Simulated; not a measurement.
# Pb2Tl4Zr2Se8, a composed functional: a self-consistent calculation at fixed positions

Program: an electronic-structure code (development build), plane waves with its own PAW datasets. The cell is a slab in vacuum. It was generated, and needn't be a real material.

## Input

Lengths are in Å, energies in eV and positions fractional. Keys for the starting density, mixing and convergence are left out.

```yaml
crystal:
  lattice:
    - [6.946042, 0.0, 0.0]
    - [2.152302, -8.888883, 0.0]
    - [0.0, 0.0, 23.43188754]
  atoms:
    - { symbol: Pb, position: [0.825192, 0.846657, 0.44417335] }
    - { symbol: Pb, position: [0.275029, 0.955964, 0.36275353] }
    - { symbol: Tl, position: [0.805881, 0.345449, 0.44763491] }
    - { symbol: Tl, position: [0.885969, 0.094237, 0.60260959] }
    - { symbol: Tl, position: [0.239154, 0.466479, 0.37309067] }
    - { symbol: Tl, position: [0.368558, 0.212957, 0.5289732] }
    - { symbol: Zr, position: [0.909358, 0.585478, 0.60014844] }
    - { symbol: Zr, position: [0.357054, 0.712363, 0.52718297] }
    - { symbol: Se, position: [0.148692, 0.762725, 0.62946134] }
    - { symbol: Se, position: [0.609067, 0.448022, 0.56406783] }
    - { symbol: Se, position: [0.097097, 0.564456, 0.49402634] }
    - { symbol: Se, position: [0.621723, 0.836784, 0.55768992] }
    - { symbol: Se, position: [0.571686, 0.154791, 0.3943331] }
    - { symbol: Se, position: [0.140964, 0.304611, 0.63724647] }
    - { symbol: Se, position: [0.523368, 0.65571, 0.41823879] }
    - { symbol: Se, position: [0.095601, 0.003483, 0.49290957] }
kpoints:
  mp_grid: { grid: [3, 2, 1], shift: [0.5, 0.5, 0.0] }
magnetization:
  spin_polarized: false
scf:
  occupations: { method: cold, width: 0.014 }
  lower_state_search: "off"
hamiltonian:
  pseudopotentials: { kind: paw }
  xc:
    exchange: { pbe: { weight: 1.0, kappa: 0.903, mu: 0.1444 } }
    correlation: pbesol
efield:
  axis: 3
  dipole_correction: true
basis:
  ecutwfc: 420
```

## Result

- Free energy: -120709.7426 eV per cell, -7544.3589 eV per atom (its zero depends on the PAW datasets)
- Energy extrapolated to zero smearing: -120709.7426 eV per cell
- Valence electrons: 232
- k-points at the start of the run: 3
- Spin: not polarised

Electrons near each atom are the smooth valence density's integral over a sphere (radii in Å: Pb 1.40, Tl 1.40, Zr 1.40, Se 1.40). The spheres may overlap, only waves up to 11 Å⁻¹ are summed, and the values aren't ionic charges.

| Atom | Electrons |
|---|---|
| Pb 1 | 11.87 |
| Pb 2 | 11.79 |
| Tl 3 | 11.17 |
| Tl 4 | 11.16 |
| Tl 5 | 11.16 |
| Tl 6 | 11.17 |
| Zr 7 | 9.75 |
| Zr 8 | 9.92 |
| Se 9 | 14.98 |
| Se 10 | 14.98 |
| Se 11 | 15.06 |
| Se 12 | 15.08 |
| Se 13 | 14.82 |
| Se 14 | 14.86 |
| Se 15 | 14.94 |
| Se 16 | 14.93 |

Long-wave Fourier components of the smooth valence density, as its integral over the cell times exp(-iG·r), in electrons:

| h k l | d, Å | Re | Im |
|---|---|---|---|
| 0 0 1 | 23.432 | -196 | 7.11 |
| 0 0 2 | 11.716 | 109 | -10.7 |
| 0 1 0 | 8.889 | -7.11 | 13.9 |
| 0 1 1 | 8.311 | 5.00 | -22.4 |
| 0 1 -1 | 8.311 | 8.58 | -6.67 |
| 0 0 3 | 7.811 | -17.4 | 9.45 |
| 0 1 2 | 7.081 | -2.05 | 25.5 |
| 0 1 -2 | 7.081 | -9.02 | 4.87 |
| 1 0 0 | 6.751 | 3.50 | -17.1 |
| 1 0 1 | 6.487 | -0.53 | 33.1 |
| 1 0 -1 | 6.487 | -0.67 | -16.4 |
| 1 1 0 | 6.114 | 6.15 | 1.83 |
| 1 1 1 | 5.916 | -4.16 | -2.29 |
| 1 1 -1 | 5.916 | -8.99 | 0.66 |

This state isn't known to be the ground state.
